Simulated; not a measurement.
# Nd2O2, PBE +U: a self-consistent calculation at fixed positions

Program: an electronic-structure code (development build), plane waves with its own PAW datasets. The cell is a known structure type with other elements put in, at an estimated volume. It was generated, and needn't be a real material.

## Input

Lengths are in Å, energies in eV and positions fractional. Keys for the starting density, mixing and convergence are left out.

```yaml
crystal:
  lattice:
    - [5.25277474, 2.62638737, 2.62638737]
    - [2.62638737, 5.25277474, 2.62638737]
    - [2.62638737, 2.62638737, 5.25277474]
  atoms:
    - { symbol: Nd, position: [0.0, 0.0, 0.0], spin: 4.0 }
    - { symbol: Nd, position: [0.5, 0.5, 0.5], spin: -4.0 }
    - { symbol: O, position: [0.25, 0.25, 0.25] }
    - { symbol: O, position: [0.75, 0.75, 0.75] }
kpoints:
  mp_grid: { grid: [6, 6, 6], shift: [0.5, 0.5, 0.5] }
magnetization:
  spin_polarized: true
scf:
  occupations: { method: gaussian, width: 0.0524 }
hamiltonian:
  pseudopotentials: { kind: paw }
  xc: pbe
  hubbard:
    projectors: all-electron-ortho-atomic
    sites: [{ species: Nd, l: f, u_eff: 6.98 }]
basis:
  ecutwfc: 420
```

## Result

- Free energy: -15800.8997 eV per cell, -3950.2249 eV per atom (its zero depends on the PAW datasets)
- Energy extrapolated to zero smearing: -15800.8988 eV per cell
- Valence electrons: 40
- k-points at the start of the run: 108 (the crystal's symmetry wasn't imposed)
- Spin: collinear
- Total spin moment of the cell: about 0.0 μB

Electrons near each atom are the smooth valence density's integral over a sphere (radii in Å: Nd 1.40, O 0.95). The spheres may overlap, only waves up to 11 Å⁻¹ are summed, and the values aren't ionic charges. The spin moments are the program's own, from other spheres that don't overlap.

| Atom | Electrons | Spin moment, μB |
|---|---|---|
| Nd 1 | 11.47 | 3.02 |
| Nd 2 | 11.47 | -3.02 |
| O 3 | 5.57 | 0.00 |
| O 4 | 5.57 | 0.00 |

Long-wave Fourier components of the smooth valence density, as its integral over the cell times exp(-iG·r), in electrons:

| h k l | d, Å | Re | Im |
|---|---|---|---|
| 2 2 2 | 3.033 | 4.15 | 0.00 |
| 0 1 1 | 3.033 | 4.14 | 0.00 |
| 1 0 1 | 3.033 | 4.14 | 0.00 |
| 1 1 0 | 3.033 | 4.14 | 0.00 |
| 1 2 1 | 2.626 | 19.0 | 0.00 |
| 2 1 1 | 2.626 | 19.0 | 0.00 |
| 1 1 2 | 2.626 | 19.0 | 0.00 |
| 2 3 3 | 1.857 | 10.4 | 0.00 |
| 3 2 3 | 1.857 | 10.4 | 0.00 |
| 0 1 -1 | 1.857 | 10.4 | 0.00 |
| 3 3 2 | 1.857 | 10.4 | 0.00 |
| 1 0 -1 | 1.857 | 10.4 | 0.00 |
| 1 -1 0 | 1.857 | 10.4 | 0.00 |
| 2 3 1 | 1.584 | -1.19 | 0.00 |

This state isn't known to be the ground state. An open f shell has many self-consistent states, and a run often ends in a higher one.
